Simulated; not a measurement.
# Zr4Br4, r2SCAN: a self-consistent calculation at fixed positions

Program: an electronic-structure code (development build), plane waves with its own PAW datasets. The cell is strained, with displaced atoms. It was generated, and needn't be a real material.

## Input

Lengths are in Å, energies in eV and positions fractional. Keys for the starting density, mixing and convergence are left out.

```yaml
crystal:
  lattice:
    - [5.027755, 2.919076, 0.140861]
    - [-1.686199, 2.936883, 0.035372]
    - [1.816803, 1.163461, 9.063844]
  atoms:
    - { symbol: Zr, position: [0.28985, 0.505953, 0.629232] }
    - { symbol: Zr, position: [0.797817, 0.98213, 0.626007] }
    - { symbol: Zr, position: [0.2027, 0.012281, 0.370126] }
    - { symbol: Zr, position: [0.717697, 0.50047, 0.376031] }
    - { symbol: Br, position: [0.103297, 0.505635, 0.164488] }
    - { symbol: Br, position: [0.595007, 0.012453, 0.183389] }
    - { symbol: Br, position: [0.382222, 0.004249, 0.823941] }
    - { symbol: Br, position: [0.885424, 0.515558, 0.822606] }
kpoints:
  mp_grid: { grid: [3, 5, 2], shift: [0.5, 0.5, 0.0] }
magnetization:
  spin_polarized: false
scf:
  occupations: { method: fermi_dirac }
  lower_state_search: "off"
hamiltonian:
  pseudopotentials: { kind: paw }
  xc: r2scan
basis:
  ecutwfc: 500
```

## Result

- Free energy: -27959.5186 eV per cell, -3494.9398 eV per atom (its zero depends on the PAW datasets)
- Energy extrapolated to zero smearing: -27959.4899 eV per cell
- Valence electrons: 76
- k-points at the start of the run: 16
- Spin: not polarised

Electrons near each atom are the smooth valence density's integral over a sphere (radii in Å: Zr 1.40, Br 1.40). The spheres may overlap, only waves up to 11 Å⁻¹ are summed, and the values aren't ionic charges.

| Atom | Electrons |
|---|---|
| Zr 1 | 10.15 |
| Zr 2 | 10.18 |
| Zr 3 | 10.15 |
| Zr 4 | 10.14 |
| Br 5 | 6.30 |
| Br 6 | 6.35 |
| Br 7 | 6.33 |
| Br 8 | 6.35 |

Long-wave Fourier components of the smooth valence density, as its integral over the cell times exp(-iG·r), in electrons:

| h k l | d, Å | Re | Im |
|---|---|---|---|
| 0 0 1 | 9.008 | -19.2 | 0.19 |
| 1 0 0 | 5.623 | 1.23 | -0.21 |
| 1 0 1 | 5.432 | -0.34 | -0.86 |
| 0 0 2 | 4.504 | -11.6 | -0.17 |
| 1 0 -1 | 4.303 | -0.60 | -0.86 |
| 1 0 2 | 4.055 | -0.10 | 0.47 |
| 0 1 0 | 3.386 | -0.02 | 0.61 |
| 0 1 1 | 3.191 | -1.57 | -0.72 |
| 0 1 -1 | 3.148 | 1.13 | 0.14 |
| 1 0 -2 | 3.146 | 0.95 | 0.43 |
| 0 0 3 | 3.002 | 6.01 | -0.42 |
| 1 0 3 | 2.983 | 0.40 | -1.24 |
| 2 0 1 | 2.903 | -2.65 | -1.21 |
| 1 -1 0 | 2.901 | -1.53 | -1.06 |

This state isn't known to be the ground state.
